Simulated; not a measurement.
# Sc2Co2O6, a composed functional: a self-consistent calculation at fixed positions

Program: an electronic-structure code (development build), plane waves with its own PAW datasets. The cell is a known structure type with other elements put in, then strained and with its atoms displaced. It was generated, and needn't be a real material.

## Input

Lengths are in Å, energies in eV and positions fractional. Keys for the starting density, mixing and convergence are left out.

```yaml
crystal:
  lattice:
    - [2.578544, 4.370477, -0.021383]
    - [-2.620503, 4.394702, -0.022194]
    - [0.014711, -2.944213, 4.55928]
  atoms:
    - { symbol: Sc, position: [0.198997, 0.20834, 0.625901] }
    - { symbol: Sc, position: [0.714656, 0.723469, 0.132508] }
    - { symbol: Co, position: [0.001063, 0.989851, 0.003664] }
    - { symbol: Co, position: [0.475657, 0.49456, 0.497271] }
    - { symbol: O, position: [0.126922, 0.395225, 0.315721] }
    - { symbol: O, position: [0.791394, 0.114403, 0.316737] }
    - { symbol: O, position: [0.39673, 0.784766, 0.315964] }
    - { symbol: O, position: [0.283931, 0.89757, 0.798676] }
    - { symbol: O, position: [0.900004, 0.614582, 0.810702] }
    - { symbol: O, position: [0.608005, 0.30055, 0.809638] }
kpoints:
  mp_grid: { grid: [4, 4, 4], shift: [0.0, 0.0, 0.5] }
magnetization:
  spin_polarized: false
scf:
  occupations: { method: fermi_dirac }
  lower_state_search: "off"
hamiltonian:
  pseudopotentials: { kind: paw }
  xc:
    exchange: { pbe: { weight: 1.0, kappa: 0.503, mu: 0.113 } }
    correlation: pbe
basis:
  ecutwfc: 420
```

## Result

- Free energy: -17725.0026 eV per cell, -1772.5003 eV per atom (its zero depends on the PAW datasets)
- Energy extrapolated to zero smearing: -17724.9609 eV per cell
- Valence electrons: 92
- k-points at the start of the run: 32
- Spin: not polarised

Electrons near each atom are the smooth valence density's integral over a sphere (radii in Å: Sc 1.40, Co 1.39, O 0.95). The spheres may overlap, only waves up to 11 Å⁻¹ are summed, and the values aren't ionic charges.

| Atom | Electrons |
|---|---|
| Sc 1 | 10.38 |
| Sc 2 | 10.26 |
| Co 3 | 17.03 |
| Co 4 | 17.43 |
| O 5 | 5.72 |
| O 6 | 5.72 |
| O 7 | 5.64 |
| O 8 | 5.66 |
| O 9 | 5.69 |
| O 10 | 5.65 |

Long-wave Fourier components of the smooth valence density, as its integral over the cell times exp(-iG·r), in electrons:

| h k l | d, Å | Re | Im |
|---|---|---|---|
| 0 0 1 | 4.545 | -1.15 | -0.43 |
| 0 1 0 | 4.258 | 0.28 | 0.65 |
| 1 0 0 | 4.227 | 0.81 | -2.65 |
| 1 1 -1 | 4.184 | -1.62 | -0.80 |
| 0 1 -1 | 3.759 | 16.3 | 12.1 |
| 1 0 -1 | 3.736 | 16.2 | 12.1 |
| 1 1 0 | 3.670 | 16.6 | -5.89 |
| 0 1 1 | 2.708 | 26.6 | 9.88 |
| 1 1 -2 | 2.704 | 26.5 | -6.49 |
| 1 0 1 | 2.700 | 26.6 | 11.4 |
| 1 -1 0 | 2.599 | 23.4 | 1.08 |
| 1 2 -1 | 2.557 | 21.0 | 2.85 |
| 2 1 -1 | 2.537 | 21.5 | 3.97 |
| 0 1 -2 | 2.336 | -0.31 | 1.48 |

This state isn't known to be the ground state.
